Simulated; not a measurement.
# RuTiSb, HSE06: a self-consistent calculation at fixed positions

Program: an electronic-structure code (development build), plane waves with its own PAW datasets. The cell is a known structure type with other elements put in, then strained and with its atoms displaced. It was generated, and needn't be a real material.

## Input

Lengths are in Å, energies in eV and positions fractional. Keys for the starting density, mixing and convergence are left out.

```yaml
crystal:
  lattice:
    - [-0.093567, 2.962149, 2.969328]
    - [2.874084, -0.094041, 2.969802]
    - [2.839095, 2.927633, -0.059052]
  atoms:
    - { symbol: Ru, position: [0.980495, 0.029328, 0.991664], spin: 2.0 }
    - { symbol: Ti, position: [0.230453, 0.184233, 0.271953], spin: 1.0 }
    - { symbol: Sb, position: [0.735551, 0.75715, 0.734655] }
kpoints:
  mp_grid: { grid: [3, 3, 3], shift: [0, 0, 0] }
magnetization:
  spin_polarized: true
scf:
  occupations: { method: fermi_dirac, width: 0.0533 }
hamiltonian:
  pseudopotentials: { kind: paw }
  xc: hse06
basis:
  ecutwfc: 420
```

## Result

The hybrid ran on the mesh above. Its free energy and density were then corrected to a 5×5×5 mesh, by adding the change that a PBE run showed between the two meshes.

- Free energy: -14869.2046 eV per cell, -4956.4015 eV per atom (its zero depends on the PAW datasets)
- Valence electrons: 43
- k-points at the start of the run: 14
- Spin: collinear
- Total spin moment of the cell: about 0.5 μB

Electrons near each atom are the smooth valence density's integral over a sphere (radii in Å: Ru 1.40, Ti 1.40, Sb 1.40). The spheres may overlap, only waves up to 11 Å⁻¹ are summed, and the values aren't ionic charges. The spin moments are the program's own, from other spheres that don't overlap.

| Atom | Electrons | Spin moment, μB |
|---|---|---|
| Ru 1 | 15.87 | -0.04 |
| Ti 2 | 11.24 | 0.31 |
| Sb 3 | 13.56 | 0.01 |

Long-wave Fourier components of the smooth valence density, as its integral over the cell times exp(-iG·r), in electrons:

| h k l | d, Å | Re | Im |
|---|---|---|---|
| 1 0 0 | 3.473 | 11.0 | 3.21 |
| 0 1 0 | 3.471 | 14.5 | 0.46 |
| 0 0 1 | 3.416 | 8.79 | 2.44 |
| 1 1 1 | 3.327 | 8.95 | -2.45 |
| 1 1 0 | 2.998 | -5.36 | -4.74 |
| 1 0 1 | 2.989 | -6.36 | 0.15 |
| 0 1 1 | 2.901 | -6.03 | -3.62 |
| 0 1 -1 | 2.139 | 17.0 | 0.38 |
| 1 -1 0 | 2.129 | 17.3 | 1.25 |
| 1 0 -1 | 2.107 | 17.3 | 1.71 |
| 2 1 1 | 2.095 | 16.5 | 4.63 |
| 1 2 1 | 2.064 | 15.4 | 3.07 |
| 1 1 2 | 2.038 | 16.4 | 2.90 |
| 1 -1 1 | 1.827 | 1.49 | 2.86 |

This state isn't known to be the ground state.
